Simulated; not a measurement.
# Br2N2Hf2, PBE: a self-consistent calculation at fixed positions

Program: an electronic-structure code (development build), plane waves with its own PAW datasets. The cell matches entry 1532008 of the Crystallography Open Database, at 1.048 times its volume per atom.

## Input

Lengths are in Å, energies in eV and positions fractional. Keys for the starting density, mixing and convergence are left out.

```yaml
crystal:
  lattice:
    - [4.180693, 0.0, 0.0]
    - [0.0, 3.616429, 0.0]
    - [0.0, 0.0, 8.778795]
  atoms:
    - { symbol: Br, position: [0.25, 0.25, 0.3393] }
    - { symbol: Br, position: [0.75, 0.75, 0.6607] }
    - { symbol: "N", position: [0.25, 0.25, 0.959] }
    - { symbol: "N", position: [0.75, 0.75, 0.041] }
    - { symbol: Hf, position: [0.25, 0.75, 0.1] }
    - { symbol: Hf, position: [0.75, 0.25, 0.9] }
kpoints:
  mp_grid: { grid: [4, 5, 2], shift: [0.5, 0.0, 0.0] }
magnetization:
  spin_polarized: false
scf:
  occupations: { method: fermi_dirac }
  lower_state_search: "off"
hamiltonian:
  pseudopotentials: { kind: paw }
  xc: pbe
basis:
  ecutwfc: 420
```

## Result

- Free energy: -37786.9295 eV per cell, -6297.8216 eV per atom (its zero depends on the PAW datasets)
- Energy extrapolated to zero smearing: -37786.9295 eV per cell
- Valence electrons: 76
- k-points at the start of the run: 12
- Spin: not polarised

Electrons near each atom are the smooth valence density's integral over a sphere (radii in Å: Br 1.40, N 1.02, Hf 1.40). The spheres may overlap, only waves up to 11 Å⁻¹ are summed, and the values aren't ionic charges.

| Atom | Electrons |
|---|---|
| Br 1 | 6.11 |
| Br 2 | 6.11 |
| N 3 | 5.01 |
| N 4 | 5.01 |
| Hf 5 | 24.11 |
| Hf 6 | 24.11 |

Long-wave Fourier components of the smooth valence density, as its integral over the cell times exp(-iG·r), in electrons:

| h k l | d, Å | Re | Im |
|---|---|---|---|
| 0 0 1 | 8.779 | 42.1 | 0.00 |
| 0 0 2 | 4.389 | 16.4 | 0.00 |
| 1 0 1 | 3.775 | -27.7 | 0.00 |
| 1 0 -1 | 3.775 | 27.7 | 0.00 |
| 0 1 1 | 3.344 | 17.7 | 0.00 |
| 0 1 -1 | 3.344 | -17.7 | 0.00 |
| 1 0 2 | 3.027 | -24.5 | 0.00 |
| 1 0 -2 | 3.027 | 24.5 | 0.00 |
| 0 1 2 | 2.791 | 39.1 | 0.00 |
| 0 1 -2 | 2.791 | -39.1 | 0.00 |
| 1 1 0 | 2.735 | 21.3 | 0.00 |
| 1 -1 0 | 2.735 | -21.3 | 0.00 |
| 1 1 1 | 2.611 | 21.6 | 0.00 |
| 1 1 -1 | 2.611 | 21.6 | 0.00 |

This state isn't known to be the ground state.
